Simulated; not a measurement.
# Ge4Ag4Ba2, PBE: a self-consistent calculation at fixed positions

Program: an electronic-structure code (development build), plane waves with its own PAW datasets. The cell is strained, with displaced atoms. It was generated, and needn't be a real material.

## Input

Lengths are in Å, energies in eV and positions fractional. Keys for the starting density, mixing and convergence are left out.

```yaml
crystal:
  lattice:
    - [-2.035664, 7.174021, 5.063877]
    - [4.529825, 0.070733, 0.105523]
    - [2.177131, 2.418723, -5.038463]
  atoms:
    - { symbol: Ge, position: [0.186956, 0.347258, 0.459637] }
    - { symbol: Ge, position: [0.690322, 0.36926, 0.935598] }
    - { symbol: Ge, position: [0.313274, 0.627341, 0.04787] }
    - { symbol: Ge, position: [0.815656, 0.605355, 0.550119] }
    - { symbol: Ag, position: [0.383855, 0.242031, 0.871074] }
    - { symbol: Ag, position: [0.910318, 0.212726, 0.401672] }
    - { symbol: Ag, position: [0.112398, 0.757233, 0.586951] }
    - { symbol: Ag, position: [0.618592, 0.725798, 0.128057] }
    - { symbol: Ba, position: [0.98968, 0.045489, 0.972326] }
    - { symbol: Ba, position: [0.521277, 0.974004, 0.527871] }
kpoints:
  mp_grid: { grid: [2, 4, 3], shift: [0.5, 0.0, 0.0] }
magnetization:
  spin_polarized: false
scf:
  occupations: { method: fermi_dirac }
  lower_state_search: "off"
hamiltonian:
  pseudopotentials: { kind: paw }
  xc: pbe
basis:
  ecutwfc: 420
```

## Result

- Free energy: -59443.2625 eV per cell, -5944.3262 eV per atom (its zero depends on the PAW datasets)
- Energy extrapolated to zero smearing: -59443.1751 eV per cell
- Valence electrons: 152
- k-points at the start of the run: 12
- Spin: not polarised

Electrons near each atom are the smooth valence density's integral over a sphere (radii in Å: Ge 1.40, Ag 1.40, Ba 1.40). The spheres may overlap, only waves up to 11 Å⁻¹ are summed, and the values aren't ionic charges.

| Atom | Electrons |
|---|---|
| Ge 1 | 13.09 |
| Ge 2 | 12.97 |
| Ge 3 | 12.87 |
| Ge 4 | 13.04 |
| Ag 5 | 18.22 |
| Ag 6 | 18.27 |
| Ag 7 | 18.27 |
| Ag 8 | 18.21 |
| Ba 9 | 7.45 |
| Ba 10 | 7.42 |

Long-wave Fourier components of the smooth valence density, as its integral over the cell times exp(-iG·r), in electrons:

| h k l | d, Å | Re | Im |
|---|---|---|---|
| 1 0 0 | 8.691 | 2.75 | -0.11 |
| 0 0 1 | 5.530 | -5.31 | 3.44 |
| 1 0 -1 | 5.093 | -55.4 | 3.36 |
| 2 0 0 | 4.346 | -9.18 | -1.50 |
| 1 0 1 | 4.331 | -30.6 | -0.05 |
| 0 1 0 | 4.210 | -17.7 | -2.92 |
| 1 -1 -1 | 4.064 | -22.4 | 3.85 |
| 0 1 1 | 4.022 | 2.15 | -0.34 |
| 1 -1 0 | 3.999 | 6.52 | 2.17 |
| 2 0 -1 | 3.756 | -0.24 | 5.49 |
| 1 1 0 | 3.608 | 1.89 | -5.21 |
| 2 -1 -1 | 3.415 | -4.80 | 1.40 |
| 1 1 1 | 3.341 | -4.46 | -1.64 |
| 2 -1 0 | 3.242 | -2.70 | 4.71 |

This state isn't known to be the ground state.
